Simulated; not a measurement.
# Se8Rh3, PBE: a self-consistent calculation at fixed positions

Program: an electronic-structure code (development build), plane waves with its own PAW datasets. The cell is strained, with displaced atoms. It was generated, and needn't be a real material.

## Input

Lengths are in Å, energies in eV and positions fractional. Keys for the starting density, mixing and convergence are left out.

```yaml
crystal:
  lattice:
    - [4.271941, 2.480774, 3.368686]
    - [-4.297984, 2.47528, 3.405406]
    - [-0.01778, -4.940559, 3.375809]
  atoms:
    - { symbol: Se, position: [0.899324, 0.09699, 0.631759] }
    - { symbol: Se, position: [0.608383, 0.900762, 0.109652] }
    - { symbol: Se, position: [0.123197, 0.627432, 0.910689] }
    - { symbol: Se, position: [0.08878, 0.902733, 0.406984] }
    - { symbol: Se, position: [0.365149, 0.107359, 0.895574] }
    - { symbol: Se, position: [0.897104, 0.381225, 0.146677] }
    - { symbol: Rh, position: [0.531004, 0.50798, 0.998917] }
    - { symbol: Rh, position: [0.017854, 0.538444, 0.534458] }
    - { symbol: Rh, position: [0.468511, 0.96604, 0.500895] }
    - { symbol: Se, position: [0.320664, 0.406901, 0.37571] }
    - { symbol: Se, position: [0.609698, 0.623673, 0.624298] }
kpoints:
  mp_grid: { grid: [3, 3, 3], shift: [0.5, 0.5, 0.5] }
magnetization:
  spin_polarized: false
scf:
  occupations: { method: fermi_dirac }
  lower_state_search: "off"
hamiltonian:
  pseudopotentials: { kind: paw }
  xc: pbe
basis:
  ecutwfc: 420
```

## Result

- Free energy: -62962.9989 eV per cell, -5723.9090 eV per atom (its zero depends on the PAW datasets)
- Energy extrapolated to zero smearing: -62962.9349 eV per cell
- Valence electrons: 179
- k-points at the start of the run: 14
- Spin: not polarised

Electrons near each atom are the smooth valence density's integral over a sphere (radii in Å: Se 1.40, Rh 1.40). The spheres may overlap, only waves up to 11 Å⁻¹ are summed, and the values aren't ionic charges.

| Atom | Electrons |
|---|---|
| Se 1 | 15.19 |
| Se 2 | 15.11 |
| Se 3 | 15.07 |
| Se 4 | 15.48 |
| Se 5 | 15.06 |
| Se 6 | 15.03 |
| Rh 7 | 16.35 |
| Rh 8 | 16.65 |
| Rh 9 | 16.37 |
| Se 10 | 15.20 |
| Se 11 | 15.19 |

Long-wave Fourier components of the smooth valence density, as its integral over the cell times exp(-iG·r), in electrons:

| h k l | d, Å | Re | Im |
|---|---|---|---|
| 0 1 0 | 6.014 | -11.1 | 9.61 |
| 0 0 1 | 5.981 | -13.3 | 1.92 |
| 1 0 0 | 5.976 | -6.91 | -7.73 |
| 1 0 -1 | 4.286 | -17.6 | 6.26 |
| 1 -1 0 | 4.285 | -10.0 | 5.23 |
| 0 1 -1 | 4.281 | -7.99 | -8.36 |
| 0 1 1 | 4.201 | -17.3 | -3.30 |
| 1 1 0 | 4.194 | -14.1 | -4.26 |
| 1 0 1 | 4.171 | -19.2 | 4.33 |
| 1 -1 -1 | 3.493 | -11.6 | -7.67 |
| 1 1 -1 | 3.487 | -5.35 | -4.92 |
| 1 -1 1 | 3.473 | -1.23 | -0.50 |
| 1 1 1 | 3.383 | -1.75 | 2.93 |
| 0 2 0 | 3.007 | 48.1 | -2.83 |

This state isn't known to be the ground state.
